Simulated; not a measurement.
# Fe4Si2O8, PBE: a self-consistent calculation at fixed positions

Program: an electronic-structure code (development build), plane waves with its own PAW datasets. The cell is strained, with displaced atoms. It was generated, and needn't be a real material.

## Input

Lengths are in Å, energies in eV and positions fractional. Keys for the starting density, mixing and convergence are left out.

```yaml
crystal:
  lattice:
    - [0.043519, 4.13941, 4.182931]
    - [4.172747, 0.036681, 4.189769]
    - [4.232873, 4.206374, -0.023445]
  atoms:
    - { symbol: Fe, position: [0.506869, 0.499772, 0.485854] }
    - { symbol: Fe, position: [0.024912, 0.481511, 0.477298] }
    - { symbol: Fe, position: [0.498395, 0.480196, 0.016556] }
    - { symbol: Fe, position: [0.49666, 0.984967, 0.542767] }
    - { symbol: Si, position: [0.115061, 0.142184, 0.129614] }
    - { symbol: Si, position: [0.869583, 0.863147, 0.869128] }
    - { symbol: O, position: [0.229382, 0.262312, 0.225151] }
    - { symbol: O, position: [0.197165, 0.758815, 0.772419] }
    - { symbol: O, position: [0.257992, 0.222235, 0.778949] }
    - { symbol: O, position: [0.78, 0.265401, 0.691793] }
    - { symbol: O, position: [0.755867, 0.258582, 0.252852] }
    - { symbol: O, position: [0.761086, 0.760144, 0.751877] }
    - { symbol: O, position: [0.223887, 0.777769, 0.274803] }
    - { symbol: O, position: [0.774702, 0.742516, 0.219047] }
kpoints:
  mp_grid: { grid: [4, 4, 4], shift: [0.0, 0.0, 0.0] }
magnetization:
  spin_polarized: false
scf:
  occupations: { method: fermi_dirac }
  lower_state_search: "off"
hamiltonian:
  pseudopotentials: { kind: paw }
  xc: pbe
basis:
  ecutwfc: 420
```

## Result

- Free energy: -23729.3279 eV per cell, -1694.9520 eV per atom (its zero depends on the PAW datasets)
- Energy extrapolated to zero smearing: -23729.0280 eV per cell
- Valence electrons: 120
- k-points at the start of the run: 36
- Spin: not polarised

Electrons near each atom are the smooth valence density's integral over a sphere (radii in Å: Fe 1.40, Si 1.40, O 0.95). The spheres may overlap, only waves up to 11 Å⁻¹ are summed, and the values aren't ionic charges.

| Atom | Electrons |
|---|---|
| Fe 1 | 15.78 |
| Fe 2 | 15.83 |
| Fe 3 | 15.44 |
| Fe 4 | 15.59 |
| Si 5 | 6.12 |
| Si 6 | 6.41 |
| O 7 | 5.84 |
| O 8 | 5.82 |
| O 9 | 5.74 |
| O 10 | 5.66 |
| O 11 | 5.76 |
| O 12 | 5.82 |
| O 13 | 5.72 |
| O 14 | 5.72 |

Long-wave Fourier components of the smooth valence density, as the integral over the cell of the density times exp(-iG·r), in electrons:

| h k l | d, Å | Re | Im |
|---|---|---|---|
| 0 0 1 | 4.882 | -23.1 | -1.21 |
| 1 1 1 | 4.846 | 18.5 | -1.04 |
| 0 1 0 | 4.789 | -23.4 | -1.93 |
| 1 0 0 | 4.778 | -19.0 | -1.66 |
| 1 1 0 | 4.198 | -0.59 | 0.03 |
| 0 1 1 | 4.180 | -1.28 | 8.88 |
| 1 0 1 | 4.154 | -0.35 | -3.47 |
| 1 1 2 | 2.984 | -0.47 | 3.72 |
| 1 0 -1 | 2.968 | 1.63 | 1.51 |
| 0 1 -1 | 2.963 | 3.37 | -7.75 |
| 1 2 1 | 2.956 | -1.56 | -7.07 |
| 2 1 1 | 2.942 | -2.39 | 3.54 |
| 1 -1 0 | 2.910 | 2.34 | -1.72 |
| 0 1 2 | 2.542 | -25.4 | -9.39 |

This state isn't known to be the ground state. Spin polarisation was switched off, and a magnetic state may lie much lower.
